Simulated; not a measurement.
# INb2, r2SCAN: a self-consistent calculation at fixed positions

Program: an electronic-structure code (development build), plane waves with its own PAW datasets. The cell is a known structure type with other elements put in, then strained and with its atoms displaced. It was generated, and needn't be a real material.

## Input

Lengths are in Å, energies in eV and positions fractional. Keys for the starting density, mixing and convergence are left out.

```yaml
crystal:
  lattice:
    - [-0.04607, 3.195891, 3.290119]
    - [3.067736, -0.024423, 3.268472]
    - [2.999419, 3.105927, 0.043895]
  atoms:
    - { symbol: I, position: [0.905067, 0.998274, 0.015519] }
    - { symbol: Nb, position: [0.263961, 0.22664, 0.312855] }
    - { symbol: Nb, position: [0.721895, 0.771452, 0.739877] }
kpoints:
  mp_grid: { grid: [5, 5, 5], shift: [0.0, 0.0, 0.0] }
magnetization:
  spin_polarized: false
scf:
  occupations: { method: tetrahedron }
  lower_state_search: "off"
hamiltonian:
  pseudopotentials: { kind: paw }
  xc: r2scan
basis:
  ecutwfc: 500
```

## Result

- Free energy: -16650.4206 eV per cell, -5550.1402 eV per atom (its zero depends on the PAW datasets)
- Valence electrons: 43
- k-points at the start of the run: 63
- Spin: not polarised

Electrons near each atom are the smooth valence density's integral over a sphere (radii in Å: I 1.40, Nb 1.40). The spheres may overlap, only waves up to 11 Å⁻¹ are summed, and the values aren't ionic charges.

| Atom | Electrons |
|---|---|
| I 1 | 15.74 |
| Nb 2 | 11.70 |
| Nb 3 | 11.63 |

Long-wave Fourier components of the smooth valence density, as its integral over the cell times exp(-iG·r), in electrons:

| h k l | d, Å | Re | Im |
|---|---|---|---|
| 1 0 0 | 3.705 | 7.40 | 6.49 |
| 0 1 0 | 3.674 | 14.1 | 0.11 |
| 1 1 1 | 3.630 | 13.7 | 5.23 |
| 0 0 1 | 3.565 | 7.61 | -0.49 |
| 1 1 0 | 3.257 | -6.09 | 5.47 |
| 1 0 1 | 3.161 | -4.16 | 6.76 |
| 0 1 1 | 3.055 | -3.47 | 1.32 |
| 2 1 1 | 2.292 | 12.3 | 6.23 |
| 0 1 -1 | 2.245 | 15.9 | 2.29 |
| 1 -1 0 | 2.238 | 15.0 | 4.45 |
| 1 2 1 | 2.237 | 15.5 | 2.70 |
| 1 0 -1 | 2.220 | 14.4 | 6.57 |
| 1 1 2 | 2.157 | 13.9 | 0.75 |
| 2 1 0 | 1.960 | 3.07 | 5.85 |

This state isn't known to be the ground state.
